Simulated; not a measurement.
# EuF3Rb, PBE: a self-consistent calculation at fixed positions

Program: an electronic-structure code (development build), plane waves with its own PAW datasets. The cell is a known structure type with other elements put in, at an estimated volume. It was generated, and needn't be a real material.

## Input

Lengths are in Å, energies in eV and positions fractional. Keys for the starting density, mixing and convergence are left out.

```yaml
crystal:
  lattice:
    - [5.03824413, 0.0, 0.0]
    - [0.0, 5.03824413, 0.0]
    - [0.0, 0.0, 5.03824413]
  atoms:
    - { symbol: Eu, position: [0.0, 0.0, 0.0], spin: 7.0 }
    - { symbol: F, position: [0.5, 0.0, 0.0] }
    - { symbol: F, position: [0.0, 0.5, 0.0] }
    - { symbol: F, position: [0.0, 0.0, 0.5] }
    - { symbol: Rb, position: [0.5, 0.5, 0.5] }
kpoints:
  mp_grid: { grid: [4, 4, 4], shift: [0.5, 0.5, 0.5] }
magnetization:
  spin_polarized: true
scf:
  occupations: { method: fermi_dirac }
hamiltonian:
  pseudopotentials: { kind: paw }
  xc: pbe
basis:
  ecutwfc: 420
```

## Result

- Free energy: -14466.7916 eV per cell, -2893.3583 eV per atom (its zero depends on the PAW datasets)
- Energy extrapolated to zero smearing: -14466.7526 eV per cell
- Valence electrons: 47
- k-points at the start of the run: 4
- Spin: collinear
- Total spin moment of the cell: about 6.9 μB

Electrons near each atom are the smooth valence density's integral over a sphere (radii in Å: Eu 1.40, F 0.96, Rb 1.40). The spheres may overlap, only waves up to 11 Å⁻¹ are summed, and the values aren't ionic charges. The spin moments are the program's own, from other spheres that don't overlap.

| Atom | Electrons | Spin moment, μB |
|---|---|---|
| Eu 1 | 14.74 | 6.67 |
| F 2 | 6.67 | 0.00 |
| F 3 | 6.67 | 0.00 |
| F 4 | 6.67 | 0.00 |
| Rb 5 | 7.41 | 0.01 |

Long-wave Fourier components of the smooth valence density, as its integral over the cell times exp(-iG·r), in electrons:

| h k l | d, Å | Re | Im |
|---|---|---|---|
| 0 0 1 | 5.038 | 13.5 | 0.00 |
| 0 1 0 | 5.038 | 13.5 | 0.00 |
| 1 0 0 | 5.038 | 13.5 | 0.00 |
| 0 1 1 | 3.563 | 10.1 | 0.00 |
| 0 1 -1 | 3.563 | 10.1 | 0.00 |
| 1 0 1 | 3.563 | 10.1 | 0.00 |
| 1 0 -1 | 3.563 | 10.1 | 0.00 |
| 1 1 0 | 3.563 | 10.1 | 0.00 |
| 1 -1 0 | 3.563 | 10.1 | 0.00 |
| 1 1 1 | 2.909 | -10.8 | 0.00 |
| 1 1 -1 | 2.909 | -10.8 | 0.00 |
| 1 -1 1 | 2.909 | -10.8 | 0.00 |
| 1 -1 -1 | 2.909 | -10.8 | 0.00 |
| 0 0 2 | 2.519 | 26.4 | 0.00 |

This state isn't known to be the ground state.
